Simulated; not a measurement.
# Bi2O9SrTa2, a composed functional: a self-consistent calculation at fixed positions

Program: an electronic-structure code (development build), plane waves with its own PAW datasets. The cell is strained, with displaced atoms. It was generated, and needn't be a real material.

## Input

Lengths are in Å, energies in eV and positions fractional. Keys for the starting density, mixing and convergence are left out.

```yaml
crystal:
  lattice:
    - [-2.00767208, 2.02182614, 13.04646281]
    - [2.05169352, -1.96811775, 13.04494978]
    - [1.98883115, 1.94927682, -13.03807395]
  atoms:
    - { symbol: Bi, position: [0.17388466, 0.20288912, 0.97679806] }
    - { symbol: Bi, position: [0.76804034, 0.81390415, 0.98070656] }
    - { symbol: O, position: [0.51040427, 0.50615152, 0.02103479] }
    - { symbol: O, position: [0.33853079, 0.35530628, 0.99600278] }
    - { symbol: O, position: [0.64915094, 0.68166731, 0.0240595] }
    - { symbol: Sr, position: [0.99183261, 0.98173082, 0.98159274] }
    - { symbol: O, position: [0.7126005, 0.23387744, 0.45659444] }
    - { symbol: O, position: [0.23994282, 0.7358957, 0.48698235] }
    - { symbol: O, position: [0.59959941, 0.0802176, 0.51950568] }
    - { symbol: O, position: [0.06313711, 0.56411748, 0.4735105] }
    - { symbol: O, position: [0.44592021, 0.90709076, 0.49878703] }
    - { symbol: O, position: [0.89816346, 0.43511387, 0.48609287] }
    - { symbol: Ta, position: [0.40342058, 0.43056452, 0.00285435] }
    - { symbol: Ta, position: [0.56835173, 0.57384061, 0.97416118] }
kpoints:
  mp_grid: { grid: [5, 5, 6], shift: [0.5, 0.0, 0.5] }
magnetization:
  spin_polarized: false
scf:
  occupations: { method: fermi_dirac }
  lower_state_search: "off"
hamiltonian:
  pseudopotentials: { kind: paw }
  xc: { exchange: { b88: 0.44, pbe: 0.56 }, correlation: lyp }
basis:
  ecutwfc: 420
```

## Result

- Free energy: -53350.4471 eV per cell, -3810.7462 eV per atom (its zero depends on the PAW datasets)
- Energy extrapolated to zero smearing: -53350.4446 eV per cell
- Valence electrons: 120
- k-points at the start of the run: 75
- Spin: not polarised

Electrons near each atom are the smooth valence density's integral over a sphere (radii in Å: Bi 1.40, O 0.95, Sr 1.40, Ta 1.40). The spheres may overlap, only waves up to 11 Å⁻¹ are summed, and the values aren't ionic charges.

| Atom | Electrons |
|---|---|
| Bi 1 | 12.52 |
| Bi 2 | 12.41 |
| O 3 | 5.70 |
| O 4 | 5.80 |
| O 5 | 5.72 |
| Sr 6 | 8.02 |
| O 7 | 5.61 |
| O 8 | 5.60 |
| O 9 | 5.75 |
| O 10 | 5.79 |
| O 11 | 5.79 |
| O 12 | 5.81 |
| Ta 13 | 12.24 |
| Ta 14 | 11.88 |

Long-wave Fourier components of the smooth valence density, as the integral over the cell of the density times exp(-iG·r), in electrons:

| h k l | d, Å | Re | Im |
|---|---|---|---|
| 1 1 -1 | 13.046 | 2.29 | -0.36 |
| 2 2 -2 | 6.523 | 4.64 | 3.24 |
| 3 3 -3 | 4.348 | -21.0 | 0.24 |
| 0 1 0 | 3.995 | -13.4 | 1.74 |
| 1 0 -1 | 3.991 | -13.2 | -2.17 |
| 1 0 0 | 3.928 | -14.6 | 2.49 |
| 0 1 -1 | 3.923 | -11.9 | -2.29 |
| 1 2 -1 | 3.669 | -7.47 | 0.52 |
| 2 1 -2 | 3.659 | -1.53 | -0.63 |
| 2 1 -1 | 3.618 | -3.69 | -1.12 |
| 1 2 -2 | 3.607 | -4.83 | 1.55 |
| 4 4 -4 | 3.261 | -13.8 | 5.47 |
| 2 3 -2 | 3.200 | 26.0 | 0.44 |
| 3 2 -3 | 3.189 | 30.1 | 1.61 |

This state isn't known to be the ground state.
